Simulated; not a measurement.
# TiNa, PBE: a self-consistent calculation at fixed positions

Program: an electronic-structure code (development build), plane waves with its own PAW datasets. The cell is a known structure type with other elements put in, at an estimated volume. It was generated, and needn't be a real material.

## Input

Lengths are in Å, energies in eV and positions fractional. Keys for the starting density, mixing and convergence are left out.

```yaml
crystal:
  lattice:
    - [0.0, 2.44466518, 2.44466518]
    - [2.44466518, 0.0, 2.44466518]
    - [2.44466518, 2.44466518, 0.0]
  atoms:
    - { symbol: Ti, position: [0.0, 0.0, 0.0], spin: 1, spin_axis: [1.0, 0.0, 0.0] }
    - { symbol: Na, position: [0.5, 0.5, 0.5] }
kpoints:
  mp_grid: { grid: [6, 6, 6], shift: [0.0, 0.0, 0.0] }
magnetization:
  noncollinear: true
  spin_orbit: false
  spin_spiral: { q: [0.5, 0.0, 0.0] }
scf:
  occupations: { method: fermi_dirac }
hamiltonian:
  pseudopotentials: { kind: paw }
  xc: pbe
basis:
  ecutwfc: 420
```

## Result

- Free energy: -3981.6370 eV per cell, -1990.8185 eV per atom (its zero depends on the PAW datasets)
- Energy extrapolated to zero smearing: -3981.5967 eV per cell
- Valence electrons: 21
- k-points at the start of the run: 32
- Spin: spinor wavefunctions

Electrons near each atom are the smooth valence density's integral over a sphere (radii in Å: Ti 1.40, Na 1.40). The spheres may overlap, only waves up to 11 Å⁻¹ are summed, and the values aren't ionic charges. The spin moments are the program's own, under a smooth weight round each atom that overlaps its neighbours', so an atom can show some of a neighbour's spin and they needn't add up to the total. Each is in the spiral's frame at its atom.

| Atom | Electrons | Spin moment (x, y, z), μB |
|---|---|---|
| Ti 1 | 10.89 | 0.41, 0.00, 0.00 |
| Na 2 | 9.13 | 0.00, 0.00, 0.00 |

Long-wave Fourier components of the smooth valence density, as its integral over the cell times exp(-iG·r), in electrons:

| h k l | d, Å | Re | Im |
|---|---|---|---|
| 0 0 1 | 2.823 | 0.51 | 0.00 |
| 0 1 0 | 2.823 | 0.51 | 0.00 |
| 1 0 0 | 2.823 | 0.51 | 0.00 |
| 1 1 1 | 2.823 | 0.51 | 0.00 |
| 0 1 1 | 2.445 | 11.9 | 0.00 |
| 1 0 1 | 2.445 | 11.9 | 0.00 |
| 1 1 0 | 2.445 | 11.9 | 0.00 |
| 0 1 -1 | 1.729 | 8.70 | 0.00 |
| 1 0 -1 | 1.729 | 8.70 | 0.00 |
| 1 1 2 | 1.729 | 8.70 | 0.00 |
| 1 2 1 | 1.729 | 8.70 | 0.00 |
| 1 -1 0 | 1.729 | 8.70 | 0.00 |
| 2 1 1 | 1.729 | 8.70 | 0.00 |
| 0 1 2 | 1.474 | -0.97 | 0.00 |

This state isn't known to be the ground state.
